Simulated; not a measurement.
# Ni3Se2Pb2, r2SCAN: a self-consistent calculation at fixed positions

Program: an electronic-structure code (development build), plane waves with its own PAW datasets. The cell is strained, with displaced atoms. It was generated, and needn't be a real material.

## Input

Lengths are in Å, energies in eV and positions fractional. Keys for the starting density, mixing and convergence are left out.

```yaml
crystal:
  lattice:
    - [3.059484, 4.856505, 0.000155]
    - [-2.916944, 4.774209, 0.018514]
    - [-0.063079, -3.2011, 4.60963]
  atoms:
    - { symbol: Ni, position: [0.997237, 0.005347, 0.506577] }
    - { symbol: Ni, position: [0.498561, 0.997407, 0.49628] }
    - { symbol: Ni, position: [0.00023, 0.49332, 0.497934] }
    - { symbol: Se, position: [0.280101, 0.275136, 0.84727] }
    - { symbol: Se, position: [0.719505, 0.728342, 0.159321] }
    - { symbol: Pb, position: [0.504199, 0.510314, 0.504457] }
    - { symbol: Pb, position: [0.997183, 0.993783, 0.994435] }
kpoints:
  mp_grid: { grid: [4, 4, 4], shift: [0.0, 0.0, 0.0] }
magnetization:
  spin_polarized: false
scf:
  occupations: { method: methfessel_paxton, width: 0.0244 }
  lower_state_search: "off"
hamiltonian:
  pseudopotentials: { kind: paw }
  xc: r2scan
basis:
  ecutwfc: 500
```

## Result

- Free energy: -52335.5279 eV per cell, -7476.5040 eV per atom (its zero depends on the PAW datasets)
- Energy extrapolated to zero smearing: -52335.5279 eV per cell
- Valence electrons: 114
- k-points at the start of the run: 36
- Spin: not polarised

Electrons near each atom are the smooth valence density's integral over a sphere (radii in Å: Ni 1.38, Se 1.40, Pb 1.40). The spheres may overlap, only waves up to 11 Å⁻¹ are summed, and the values aren't ionic charges.

| Atom | Electrons |
|---|---|
| Ni 1 | 17.85 |
| Ni 2 | 17.69 |
| Ni 3 | 17.69 |
| Se 4 | 15.26 |
| Se 5 | 15.27 |
| Pb 6 | 12.01 |
| Pb 7 | 11.94 |

Long-wave Fourier components of the smooth valence density, as its integral over the cell times exp(-iG·r), in electrons:

| h k l | d, Å | Re | Im |
|---|---|---|---|
| 1 0 0 | 4.816 | 10.9 | 0.57 |
| 0 1 0 | 4.725 | 12.0 | 0.18 |
| 0 0 1 | 4.616 | -32.7 | 0.42 |
| 1 1 -1 | 4.541 | 9.17 | 0.87 |
| 1 0 -1 | 4.135 | -19.6 | -1.58 |
| 0 1 -1 | 4.046 | -19.1 | -0.11 |
| 1 1 0 | 3.960 | -20.1 | -1.35 |
| 1 -1 0 | 2.987 | 22.9 | 1.79 |
| 1 0 1 | 2.867 | 15.8 | 0.29 |
| 2 1 -1 | 2.861 | 21.8 | -0.45 |
| 0 1 1 | 2.859 | 16.4 | 0.56 |
| 1 1 -2 | 2.805 | 14.5 | 1.06 |
| 1 2 -1 | 2.794 | 21.2 | -1.01 |
| 2 0 -1 | 2.530 | -41.3 | -0.63 |

This state isn't known to be the ground state.
